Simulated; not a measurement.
# Cl4Nb5, a composed functional: a self-consistent calculation at fixed positions

Program: an electronic-structure code (development build), plane waves with its own PAW datasets. The cell is a known structure type with other elements put in, then strained and with its atoms displaced. It was generated, and needn't be a real material.

## Input

Lengths are in Å, energies in eV and positions fractional. Keys for the starting density, mixing and convergence are left out.

```yaml
crystal:
  lattice:
    - [-0.005907, -0.010872, 3.44939]
    - [5.076446, -5.045634, 1.731894]
    - [5.088012, 5.051293, -1.749025]
  atoms:
    - { symbol: Cl, position: [0.43875, 0.761472, 0.379898] }
    - { symbol: Cl, position: [0.069889, 0.62008, 0.787284] }
    - { symbol: Cl, position: [0.705332, 0.241489, 0.671474] }
    - { symbol: Cl, position: [0.911995, 0.364388, 0.216811] }
    - { symbol: Nb, position: [0.404811, 0.907871, 0.669792] }
    - { symbol: Nb, position: [0.28458, 0.312145, 0.922664] }
    - { symbol: Nb, position: [0.6411, 0.080813, 0.287759] }
    - { symbol: Nb, position: [0.762531, 0.682533, 0.087072] }
    - { symbol: Nb, position: [0.059927, 0.032382, 0.012563] }
kpoints:
  mp_grid: { grid: [3, 2, 2], shift: [0, 0, 0] }
magnetization:
  spin_polarized: false
scf:
  occupations: { method: fermi_dirac }
hamiltonian:
  pseudopotentials: { kind: paw }
  xc: { preset: r2scan0, exx: 0.235 }
basis:
  ecutwfc: 500
```

## Result

The hybrid ran on the mesh above. Its free energy and density were then corrected to a 6×3×3 mesh, by adding the change that an r2SCAN run showed between the two meshes.

- Free energy: -27146.4740 eV per cell, -3016.2749 eV per atom (its zero depends on the PAW datasets)
- Valence electrons: 93
- k-points at the start of the run: 8
- Spin: not polarised

Electrons near each atom are the smooth valence density's integral over a sphere (radii in Å: Cl 1.28, Nb 1.40). The spheres may overlap, only waves up to 11 Å⁻¹ are summed, and the values aren't ionic charges.

| Atom | Electrons |
|---|---|
| Cl 1 | 6.38 |
| Cl 2 | 6.38 |
| Cl 3 | 6.33 |
| Cl 4 | 6.39 |
| Nb 5 | 11.15 |
| Nb 6 | 11.55 |
| Nb 7 | 11.36 |
| Nb 8 | 11.18 |
| Nb 9 | 11.59 |

Long-wave Fourier components of the smooth valence density, as its integral over the cell times exp(-iG·r), in electrons:

| h k l | d, Å | Re | Im |
|---|---|---|---|
| 0 0 1 | 7.163 | 18.5 | -1.43 |
| 0 1 0 | 7.155 | 14.0 | -2.16 |
| 0 1 1 | 5.082 | -4.77 | -7.39 |
| 0 1 -1 | 5.043 | -5.29 | -3.25 |
| 0 0 2 | 3.582 | -4.67 | -4.04 |
| 0 2 0 | 3.578 | -4.53 | -2.88 |
| 1 1 -1 | 3.270 | -5.20 | 0.66 |
| 1 0 -1 | 3.270 | -1.02 | -2.28 |
| 1 1 0 | 3.263 | -8.34 | -4.51 |
| 1 0 0 | 3.257 | -2.86 | 1.50 |
| 0 1 2 | 3.213 | 6.90 | -1.83 |
| 0 2 1 | 3.211 | -9.26 | -6.87 |
| 0 1 -2 | 3.193 | -7.07 | 4.55 |
| 0 2 -1 | 3.191 | 9.50 | -3.35 |

This state isn't known to be the ground state.
